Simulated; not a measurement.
# Sr2N4C2, PBE: a self-consistent calculation at fixed positions

Program: an electronic-structure code (development build), plane waves with its own PAW datasets. The cell is a slab in vacuum. It was generated, and needn't be a real material.

## Input

Lengths are in Å, energies in eV and positions fractional. Keys for the starting density, mixing and convergence are left out.

```yaml
crystal:
  lattice:
    - [4.190555, 0.0, 0.0]
    - [-2.201439, 5.191327, 0.0]
    - [0.0, 0.0, 17.426674]
  atoms:
    - { symbol: Sr, position: [0.457506, 0.541531, 0.040879] }
    - { symbol: Sr, position: [0.053592, 0.657338, 0.226651] }
    - { symbol: "N", position: [0.589353, 0.831132, 0.160771] }
    - { symbol: "N", position: [0.235844, 0.982783, 0.350752] }
    - { symbol: "N", position: [0.863657, 0.339004, 0.120159] }
    - { symbol: "N", position: [0.440835, 0.463377, 0.304242] }
    - { symbol: C, position: [0.730795, 0.08767, 0.143227] }
    - { symbol: C, position: [0.350945, 0.222272, 0.321572] }
kpoints:
  mp_grid: { grid: [5, 4, 1], shift: [0.0, 0.5, 0.0] }
magnetization:
  spin_polarized: false
scf:
  occupations: { method: fermi_dirac, width: 0.0127 }
  lower_state_search: "off"
hamiltonian:
  pseudopotentials: { kind: paw }
  xc: pbe
basis:
  ecutwfc: 420
```

## Result

- Free energy: -9126.5124 eV per cell, -1140.8140 eV per atom (its zero depends on the PAW datasets)
- Energy extrapolated to zero smearing: -9126.5082 eV per cell
- Valence electrons: 48
- k-points at the start of the run: 10
- Spin: not polarised

Electrons near each atom are the smooth valence density's integral over a sphere (radii in Å: Sr 1.40, N 1.02, C 1.06). The spheres may overlap, only waves up to 11 Å⁻¹ are summed, and the values aren't ionic charges.

| Atom | Electrons |
|---|---|
| Sr 1 | 7.96 |
| Sr 2 | 8.09 |
| N 3 | 5.05 |
| N 4 | 4.86 |
| N 5 | 5.03 |
| N 6 | 5.05 |
| C 7 | 4.39 |
| C 8 | 4.67 |

Long-wave Fourier components of the smooth valence density, as the integral over the cell of the density times exp(-iG·r), in electrons:

| h k l | d, Å | Re | Im |
|---|---|---|---|
| 0 0 1 | 17.427 | 12.9 | -34.9 |
| 0 0 2 | 8.713 | -10.9 | -8.99 |
| 0 0 3 | 5.809 | 3.10 | -2.31 |
| 0 1 0 | 5.191 | -7.80 | 2.85 |
| 0 1 1 | 4.975 | -4.90 | 5.68 |
| 0 1 -1 | 4.975 | -9.99 | -1.20 |
| 0 1 2 | 4.460 | 1.17 | 1.11 |
| 0 1 -2 | 4.460 | -4.94 | -7.08 |
| 0 0 4 | 4.357 | -4.01 | -7.24 |
| 1 -1 0 | 3.913 | 0.59 | 0.78 |
| 0 1 3 | 3.871 | -9.45 | -5.76 |
| 0 1 -3 | 3.871 | 0.73 | -2.32 |
| 1 0 0 | 3.858 | -6.13 | -3.21 |
| 1 -1 1 | 3.818 | -3.47 | 11.0 |

This state isn't known to be the ground state.
